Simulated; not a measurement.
# Lu2H4, r2SCAN: a self-consistent calculation at fixed positions

Program: an electronic-structure code (development build), plane waves with its own PAW datasets. The cell is disordered. It was generated, and needn't be a real material.

## Input

Lengths are in Å, energies in eV and positions fractional. Keys for the starting density, mixing and convergence are left out.

```yaml
crystal:
  lattice:
    - [4.059557, -0.273757, 0.83333]
    - [0.714831, 4.259384, 0.47324]
    - [0.203584, -0.343179, 3.969272]
  atoms:
    - { symbol: Lu, position: [0.616332, 0.332429, 0.702249] }
    - { symbol: Lu, position: [0.331566, 0.877064, 0.281003] }
    - { symbol: H, position: [0.108997, 0.416927, 0.056532] }
    - { symbol: H, position: [0.956877, 0.908333, 0.871166] }
    - { symbol: H, position: [0.931638, 0.182925, 0.056692] }
    - { symbol: H, position: [0.862151, 0.711568, 0.470714] }
kpoints:
  mp_grid: { grid: [5, 4, 5], shift: [0.5, 0.5, 0.5] }
magnetization:
  spin_polarized: false
scf:
  occupations: { method: fermi_dirac, width: 0.1363 }
  lower_state_search: "off"
hamiltonian:
  pseudopotentials: { kind: paw }
  xc: r2scan
basis:
  ecutwfc: 500
```

## Result

- Free energy: -29549.6276 eV per cell, -4924.9379 eV per atom (its zero depends on the PAW datasets)
- Energy extrapolated to zero smearing: -29549.5533 eV per cell
- Valence electrons: 54
- k-points at the start of the run: 50
- Spin: not polarised

Electrons near each atom are the smooth valence density's integral over a sphere (radii in Å: Lu 1.40, H 0.66). The spheres may overlap, only waves up to 11 Å⁻¹ are summed, and the values aren't ionic charges.

| Atom | Electrons |
|---|---|
| Lu 1 | 22.93 |
| Lu 2 | 22.87 |
| H 3 | 0.59 |
| H 4 | 0.59 |
| H 5 | 0.61 |
| H 6 | 0.67 |

Long-wave Fourier components of the smooth valence density, as its integral over the cell times exp(-iG·r), in electrons:

| h k l | d, Å | Re | Im |
|---|---|---|---|
| 0 1 0 | 4.314 | 4.54 | -3.35 |
| 1 0 0 | 3.990 | -21.7 | -3.39 |
| 0 0 1 | 3.857 | -8.29 | -0.63 |
| 1 0 1 | 3.209 | -20.0 | -5.20 |
| 1 1 0 | 3.111 | 20.7 | -10.7 |
| 0 1 1 | 2.879 | 25.2 | -18.3 |
| 0 1 -1 | 2.872 | -24.4 | 19.8 |
| 1 -1 0 | 2.776 | -18.4 | -20.2 |
| 1 1 1 | 2.698 | -24.9 | 12.3 |
| 1 0 -1 | 2.477 | 28.2 | 2.50 |
| 1 -1 1 | 2.467 | 13.8 | 18.2 |
| 1 1 -1 | 2.215 | 13.7 | -8.28 |
| 0 2 0 | 2.157 | -6.93 | 25.5 |
| 1 -1 -1 | 2.087 | -5.79 | -4.27 |

This state isn't known to be the ground state.
